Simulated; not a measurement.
# Tl16S16, PBE: a self-consistent calculation at fixed positions

Program: an electronic-structure code (development build), plane waves with its own PAW datasets. The cell is strained, with displaced atoms. It was generated, and needn't be a real material.

## Input

Lengths are in Å, energies in eV and positions fractional. Keys for the starting density, mixing and convergence are left out.

```yaml
crystal:
  lattice:
    - [-7.807971, -0.012082, 6.823057]
    - [7.804829, -0.001059, 6.81946]
    - [0.005512, 7.82092, -0.007523]
  atoms:
    - { symbol: Tl, position: [0.135179, 0.125374, 0.462117] }
    - { symbol: Tl, position: [0.124357, 0.651128, 0.019172] }
    - { symbol: Tl, position: [0.617296, 0.087056, 0.020412] }
    - { symbol: Tl, position: [0.60533, 0.627223, 0.484234] }
    - { symbol: Tl, position: [0.367472, 0.352561, 0.502469] }
    - { symbol: Tl, position: [0.388973, 0.881691, 0.02751] }
    - { symbol: Tl, position: [0.903132, 0.402571, 0.977887] }
    - { symbol: Tl, position: [0.838183, 0.866023, 0.509603] }
    - { symbol: Tl, position: [0.149893, 0.147215, 0.00698] }
    - { symbol: Tl, position: [0.147563, 0.617217, 0.465909] }
    - { symbol: Tl, position: [0.615123, 0.139903, 0.501318] }
    - { symbol: Tl, position: [0.625579, 0.651252, 0.985968] }
    - { symbol: Tl, position: [0.365629, 0.354372, 0.954343] }
    - { symbol: Tl, position: [0.343728, 0.87076, 0.512143] }
    - { symbol: Tl, position: [0.878672, 0.38622, 0.479645] }
    - { symbol: Tl, position: [0.857769, 0.899071, 0.05072] }
    - { symbol: S, position: [0.421848, 0.075779, 0.134812] }
    - { symbol: S, position: [0.427039, 0.593114, 0.664003] }
    - { symbol: S, position: [0.919257, 0.120146, 0.63937] }
    - { symbol: S, position: [0.917832, 0.570007, 0.154979] }
    - { symbol: S, position: [0.360477, 0.156377, 0.641085] }
    - { symbol: S, position: [0.356258, 0.663574, 0.162428] }
    - { symbol: S, position: [0.835764, 0.159811, 0.189568] }
    - { symbol: S, position: [0.845065, 0.637246, 0.70302] }
    - { symbol: S, position: [0.113023, 0.416159, 0.797329] }
    - { symbol: S, position: [0.091593, 0.917345, 0.340251] }
    - { symbol: S, position: [0.570297, 0.417004, 0.350912] }
    - { symbol: S, position: [0.606184, 0.906023, 0.824634] }
    - { symbol: S, position: [0.160174, 0.363287, 0.321103] }
    - { symbol: S, position: [0.15512, 0.817617, 0.816835] }
    - { symbol: S, position: [0.632062, 0.344459, 0.797447] }
    - { symbol: S, position: [0.654788, 0.842665, 0.321886] }
kpoints:
  mp_grid: { grid: [2, 2, 3], shift: [0.5, 0.0, 0.0] }
magnetization:
  spin_polarized: false
scf:
  occupations: { method: fermi_dirac }
  lower_state_search: "off"
hamiltonian:
  pseudopotentials: { kind: paw }
  xc: pbe
basis:
  ecutwfc: 420
```

## Result

- Free energy: -197537.6738 eV per cell, -6173.0523 eV per atom (its zero depends on the PAW datasets)
- Energy extrapolated to zero smearing: -197537.6437 eV per cell
- Valence electrons: 304
- k-points at the start of the run: 6
- Spin: not polarised

Electrons near each atom are the smooth valence density's integral over a sphere (radii in Å: Tl 1.40, S 1.32). The spheres may overlap, only waves up to 11 Å⁻¹ are summed, and the values aren't ionic charges.

| Atom | Electrons |
|---|---|
| Tl 1 | 11.36 |
| Tl 2 | 11.40 |
| Tl 3 | 11.53 |
| Tl 4 | 11.45 |
| Tl 5 | 11.47 |
| Tl 6 | 11.54 |
| Tl 7 | 11.37 |
| Tl 8 | 11.24 |
| Tl 9 | 11.16 |
| Tl 10 | 11.18 |
| Tl 11 | 11.18 |
| Tl 12 | 11.18 |
| Tl 13 | 11.19 |
| Tl 14 | 11.18 |
| Tl 15 | 11.16 |
| Tl 16 | 11.19 |
| S 17 | 5.72 |
| S 18 | 5.31 |
| S 19 | 5.11 |
| S 20 | 5.48 |
| S 21 | 5.37 |
| S 22 | 5.23 |
| S 23 | 5.13 |
| S 24 | 5.06 |
| S 25 | 5.16 |
| S 26 | 5.29 |
| S 27 | 5.36 |
| S 28 | 5.28 |
| S 29 | 5.21 |
| S 30 | 5.25 |
| S 31 | 5.05 |
| S 32 | 5.32 |

Long-wave Fourier components of the smooth valence density, as its integral over the cell times exp(-iG·r), in electrons:

| h k l | d, Å | Re | Im |
|---|---|---|---|
| 1 0 0 | 10.275 | -7.17 | -5.98 |
| 0 1 0 | 10.271 | 0.97 | 1.53 |
| 0 0 1 | 7.821 | -3.57 | -7.36 |
| 1 -1 0 | 7.806 | -1.51 | 6.09 |
| 1 1 0 | 6.821 | -15.2 | 1.20 |
| 1 0 -1 | 6.231 | 1.53 | 7.79 |
| 0 1 -1 | 6.224 | 1.10 | 15.2 |
| 0 1 1 | 6.221 | 9.52 | -1.66 |
| 1 0 1 | 6.216 | 1.01 | -5.21 |
| 1 -1 -1 | 5.529 | -20.6 | 0.64 |
| 1 -1 1 | 5.521 | -10.3 | 6.84 |
| 1 1 -1 | 5.146 | -13.3 | 2.49 |
| 2 0 0 | 5.138 | -4.38 | -3.10 |
| 1 1 1 | 5.136 | -15.0 | -0.78 |

This state isn't known to be the ground state.
